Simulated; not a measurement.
# AlNd, PBE: a self-consistent calculation at fixed positions

Program: an electronic-structure code (development build), plane waves with its own PAW datasets. The cell matches entry 9008801 of the Crystallography Open Database, at 0.984 times its volume per atom.

## Input

Lengths are in Å, energies in eV and positions fractional. Keys for the starting density, mixing and convergence are left out.

```yaml
crystal:
  lattice:
    - [3.710065, 0.0, 0.0]
    - [0.0, 3.710065, 0.0]
    - [0.0, 0.0, 3.710065]
  atoms:
    - { symbol: Al, position: [0.0, 0.0, 0.0] }
    - { symbol: Nd, position: [0.5, 0.5, 0.5] }
kpoints:
  mp_grid: { grid: [5, 5, 5], shift: [0.0, 0.0, 0.0] }
magnetization:
  spin_polarized: false
scf:
  occupations: { method: fermi_dirac }
  lower_state_search: "off"
hamiltonian:
  pseudopotentials: { kind: paw }
  xc: pbe
basis:
  ecutwfc: 420
```

## Result

- Free energy: -7867.6247 eV per cell, -3933.8123 eV per atom (its zero depends on the PAW datasets)
- Energy extrapolated to zero smearing: -7867.3422 eV per cell
- Valence electrons: 17
- k-points at the start of the run: 10
- Spin: not polarised

Electrons near each atom are the smooth valence density's integral over a sphere (radii in Å: Al 1.40, Nd 1.40). The spheres may overlap, only waves up to 11 Å⁻¹ are summed, and the values aren't ionic charges.

| Atom | Electrons |
|---|---|
| Al 1 | 1.95 |
| Nd 2 | 11.56 |

Long-wave Fourier components of the smooth valence density, as its integral over the cell times exp(-iG·r), in electrons:

| h k l | d, Å | Re | Im |
|---|---|---|---|
| 0 0 1 | 3.710 | -7.18 | 0.00 |
| 0 1 0 | 3.710 | -7.18 | 0.00 |
| 1 0 0 | 3.710 | -7.18 | 0.00 |
| 0 1 1 | 2.623 | 5.58 | 0.00 |
| 0 1 -1 | 2.623 | 5.58 | 0.00 |
| 1 0 1 | 2.623 | 5.58 | 0.00 |
| 1 0 -1 | 2.623 | 5.58 | 0.00 |
| 1 1 0 | 2.623 | 5.58 | 0.00 |
| 1 -1 0 | 2.623 | 5.58 | 0.00 |
| 1 1 1 | 2.142 | -3.94 | 0.00 |
| 1 1 -1 | 2.142 | -3.94 | 0.00 |
| 1 -1 1 | 2.142 | -3.94 | 0.00 |
| 1 -1 -1 | 2.142 | -3.94 | 0.00 |
| 0 0 2 | 1.855 | 2.47 | 0.00 |

This state isn't known to be the ground state.
